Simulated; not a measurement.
# Br5La2, PBE: a self-consistent calculation at fixed positions

Program: an electronic-structure code (development build), plane waves with its own PAW datasets. The cell is a crystal's, with a point defect. It was generated, and needn't be a real material.

## Input

Lengths are in Å, energies in eV and positions fractional. Keys for the starting density, mixing and convergence are left out.

```yaml
crystal:
  lattice:
    - [7.960297, -0.134218, 0.21892]
    - [-4.096385, 6.771158, 0.009849]
    - [0.124014, 0.078042, 4.46014]
  atoms:
    - { symbol: Br, position: [0.388924, 0.296074, 0.2322] }
    - { symbol: Br, position: [0.704511, 0.087624, 0.258652] }
    - { symbol: Br, position: [0.597842, 0.698388, 0.739747] }
    - { symbol: Br, position: [0.923644, 0.627622, 0.241214] }
    - { symbol: Br, position: [0.2937, 0.892744, 0.7648] }
    - { symbol: La, position: [0.329547, 0.672527, 0.242928] }
    - { symbol: La, position: [0.645185, 0.322351, 0.767118] }
kpoints:
  mp_grid: { grid: [3, 3, 4], shift: [0.0, 0.5, 0.5] }
magnetization:
  spin_polarized: false
scf:
  occupations: { method: fermi_dirac }
  lower_state_search: "off"
hamiltonian:
  pseudopotentials: { kind: paw }
  xc: pbe
basis:
  ecutwfc: 420
```

## Result

- Free energy: -26428.5329 eV per cell, -3775.5047 eV per atom (its zero depends on the PAW datasets)
- Energy extrapolated to zero smearing: -26428.4499 eV per cell
- Valence electrons: 57
- k-points at the start of the run: 18
- Spin: not polarised

Electrons near each atom are the smooth valence density's integral over a sphere (radii in Å: Br 1.40, La 1.40). The spheres may overlap, only waves up to 11 Å⁻¹ are summed, and the values aren't ionic charges.

| Atom | Electrons |
|---|---|
| Br 1 | 6.17 |
| Br 2 | 6.13 |
| Br 3 | 6.14 |
| Br 4 | 6.11 |
| Br 5 | 6.18 |
| La 6 | 8.18 |
| La 7 | 8.17 |

Long-wave Fourier components of the smooth valence density, as its integral over the cell times exp(-iG·r), in electrons:

| h k l | d, Å | Re | Im |
|---|---|---|---|
| 1 -1 0 | 6.944 | -9.78 | -5.52 |
| 1 0 0 | 6.730 | -16.7 | 1.61 |
| 0 1 0 | 6.698 | -5.72 | 4.70 |
| 0 0 1 | 4.453 | 1.69 | -4.73 |
| 2 -1 0 | 3.974 | 0.60 | -2.93 |
| 1 -2 0 | 3.954 | 3.74 | 5.33 |
| 1 1 0 | 3.835 | 7.21 | 2.33 |
| 1 0 1 | 3.832 | -4.94 | -5.20 |
| 1 -1 1 | 3.801 | 5.59 | 0.13 |
| 0 1 1 | 3.772 | -0.10 | 2.02 |
| 1 -1 -1 | 3.698 | -6.23 | -2.66 |
| 0 1 -1 | 3.647 | -0.81 | -2.90 |
| 1 0 -1 | 3.606 | 3.65 | 3.58 |
| 2 -2 0 | 3.472 | -3.81 | 1.31 |

This state isn't known to be the ground state.
